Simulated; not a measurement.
# Fe4C4O12, PBE +U: a self-consistent calculation at fixed positions

Program: an electronic-structure code (development build), plane waves with its own PAW datasets. The cell matches entry 9015997 of the Crystallography Open Database, at 1.046 times its volume per atom.

## Input

Lengths are in Å, energies in eV and positions fractional. Keys for the starting density, mixing and convergence are left out.

```yaml
crystal:
  lattice:
    - [0.0, 2.55899083, 8.62037503]
    - [4.43231729, 0.0, 0.0]
    - [0.0, -2.55900098, 4.31018751]
  atoms:
    - { symbol: Fe, position: [0.0, 0.0, 0.0] }
    - { symbol: Fe, position: [0.5, 0.5, 0.0] }
    - { symbol: Fe, position: [0.0, 0.5, 0.5] }
    - { symbol: Fe, position: [0.5, 0.0, 0.5] }
    - { symbol: C, position: [0.25, 0.0, 0.25] }
    - { symbol: C, position: [0.75, 0.5, 0.25] }
    - { symbol: C, position: [0.25, 0.5, 0.75] }
    - { symbol: C, position: [0.75, 0.0, 0.75] }
    - { symbol: O, position: [0.25, 0.2885, 0.25] }
    - { symbol: O, position: [0.75, 0.7885, 0.25] }
    - { symbol: O, position: [0.39425, 0.85575, 0.9615] }
    - { symbol: O, position: [0.89425, 0.35575, 0.9615] }
    - { symbol: O, position: [0.10575, 0.85575, 0.5385] }
    - { symbol: O, position: [0.60575, 0.35575, 0.5385] }
    - { symbol: O, position: [0.25, 0.2115, 0.75] }
    - { symbol: O, position: [0.75, 0.7115, 0.75] }
    - { symbol: O, position: [0.10575, 0.64425, 0.0385] }
    - { symbol: O, position: [0.60575, 0.14425, 0.0385] }
    - { symbol: O, position: [0.39425, 0.64425, 0.4615] }
    - { symbol: O, position: [0.89425, 0.14425, 0.4615] }
kpoints:
  mp_grid: { grid: [3, 4, 5], shift: [0.5, 0.5, 0.5] }
magnetization:
  spin_polarized: true
scf:
  occupations: { method: fermi_dirac, width: 0.0318 }
hamiltonian:
  pseudopotentials: { kind: paw }
  xc: pbe
  hubbard:
    projectors: all-electron-ortho-atomic
    sites: [{ species: Fe, l: d, u_eff: 6.38 }]
basis:
  ecutwfc: 420
```

## Result

- Free energy: -25714.5266 eV per cell, -1285.7263 eV per atom (its zero depends on the PAW datasets)
- Energy extrapolated to zero smearing: -25714.5266 eV per cell
- Valence electrons: 152
- k-points at the start of the run: 30 (the crystal's symmetry wasn't imposed)
- Spin: collinear
- Total spin moment of the cell: about 0.0 μB

Electrons near each atom are the smooth valence density's integral over a sphere (radii in Å: Fe 1.40, C 1.06, O 0.95). The spheres may overlap, only waves up to 11 Å⁻¹ are summed, and the values aren't ionic charges. The spin moments are the program's own, from other spheres that don't overlap.

| Atom | Electrons | Spin moment, μB |
|---|---|---|
| Fe 1 | 16.81 | -3.26 |
| Fe 2 | 16.81 | -3.26 |
| Fe 3 | 16.81 | 3.26 |
| Fe 4 | 16.81 | 3.26 |
| C 5 | 6.09 | 0.00 |
| C 6 | 6.09 | 0.00 |
| C 7 | 6.09 | 0.00 |
| C 8 | 6.09 | 0.00 |
| O 9 | 6.13 | 0.00 |
| O 10 | 6.13 | 0.00 |
| O 11 | 6.13 | 0.00 |
| O 12 | 6.13 | 0.00 |
| O 13 | 6.13 | 0.00 |
| O 14 | 6.13 | 0.00 |
| O 15 | 6.13 | 0.00 |
| O 16 | 6.13 | 0.00 |
| O 17 | 6.13 | 0.00 |
| O 18 | 6.13 | 0.00 |
| O 19 | 6.13 | 0.00 |
| O 20 | 6.13 | 0.00 |

Long-wave Fourier components of the smooth valence density, as its integral over the cell times exp(-iG·r), in electrons:

| h k l | d, Å | Re | Im |
|---|---|---|---|
| 1 1 0 | 3.680 | -0.07 | 0.00 |
| 1 -1 0 | 3.680 | 0.07 | 0.00 |
| 1 1 1 | 3.301 | 28.9 | 0.00 |
| 1 -1 1 | 3.301 | 28.9 | 0.00 |
| 2 0 0 | 3.301 | 29.2 | 0.00 |
| 2 0 2 | 2.473 | 54.5 | 0.00 |
| 3 1 1 | 2.473 | 55.0 | 0.00 |
| 3 -1 1 | 2.473 | 55.0 | 0.00 |
| 0 2 0 | 2.216 | 23.1 | 0.00 |
| 1 1 -1 | 2.216 | 23.3 | 0.00 |
| 1 -1 -1 | 2.216 | 23.3 | 0.00 |
| 4 0 2 | 2.155 | -9.13 | 0.00 |
| 3 1 2 | 2.145 | -0.13 | 0.00 |
| 3 -1 2 | 2.145 | 0.13 | 0.00 |

This state isn't known to be the ground state.
